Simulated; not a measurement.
# S2Si2Zr2Se, revPBE: a self-consistent calculation at fixed positions

Program: an electronic-structure code (development build), plane waves with its own PAW datasets. The cell is a crystal's, with a point defect. It was generated, and needn't be a real material.

## Input

Lengths are in Å, energies in eV and positions fractional. Keys for the starting density, mixing and convergence are left out.

```yaml
crystal:
  lattice:
    - [3.592143, 0.055537, 0.047624]
    - [0.055537, 3.766702, 0.027894]
    - [0.108243, 0.063399, 8.481517]
  atoms:
    - { symbol: S, position: [0.054994, 0.451298, 0.622638] }
    - { symbol: S, position: [0.545047, 0.039414, 0.389874] }
    - { symbol: Si, position: [0.025755, 0.026694, 0.984661] }
    - { symbol: Si, position: [0.475332, 0.488866, 0.019282] }
    - { symbol: Zr, position: [0.935321, 0.564443, 0.264994] }
    - { symbol: Zr, position: [0.524874, 0.997873, 0.744615] }
    - { symbol: Se, position: [0.420441, 0.005785, 0.144344] }
kpoints:
  mp_grid: { grid: [5, 5, 2], shift: [0.0, 0.0, 0.0] }
magnetization:
  spin_polarized: false
scf:
  occupations: { method: gaussian, width: 0.1219 }
  lower_state_search: "off"
hamiltonian:
  pseudopotentials: { kind: paw }
  xc: revpbe
total_charge: 1
basis:
  ecutwfc: 420
```

## Result

- Free energy: -16946.8214 eV per cell, -2420.9745 eV per atom (its zero depends on the PAW datasets)
- Energy extrapolated to zero smearing: -16946.8058 eV per cell
- Valence electrons: 59
- k-points at the start of the run: 26
- Spin: not polarised

Electrons near each atom are the smooth valence density's integral over a sphere (radii in Å: S 1.32, Si 1.40, Zr 1.40, Se 1.40). The spheres may overlap, only waves up to 11 Å⁻¹ are summed, and the values aren't ionic charges.

| Atom | Electrons |
|---|---|
| S 1 | 5.26 |
| S 2 | 5.56 |
| Si 3 | 4.20 |
| Si 4 | 4.15 |
| Zr 5 | 10.17 |
| Zr 6 | 9.84 |
| Se 7 | 16.37 |

Long-wave Fourier components of the smooth valence density, as its integral over the cell times exp(-iG·r), in electrons:

| h k l | d, Å | Re | Im |
|---|---|---|---|
| 0 0 1 | 8.479 | 6.68 | -11.6 |
| 0 0 2 | 4.239 | -14.0 | -11.7 |
| 0 1 0 | 3.765 | 12.7 | 0.20 |
| 1 0 0 | 3.590 | -10.9 | -2.57 |
| 0 1 1 | 3.459 | 9.93 | 0.47 |
| 0 1 -1 | 3.423 | 4.84 | 0.45 |
| 1 0 1 | 3.337 | -7.84 | -4.38 |
| 1 0 -1 | 3.276 | -4.91 | -3.76 |
| 0 1 2 | 2.835 | -3.52 | -8.85 |
| 0 0 3 | 2.826 | -3.18 | -4.85 |
| 0 1 -2 | 2.795 | -1.72 | 3.95 |
| 1 0 2 | 2.775 | -4.37 | 4.10 |
| 1 0 -2 | 2.706 | 8.63 | -7.94 |
| 1 1 0 | 2.638 | -21.3 | -2.70 |

This state isn't known to be the ground state.
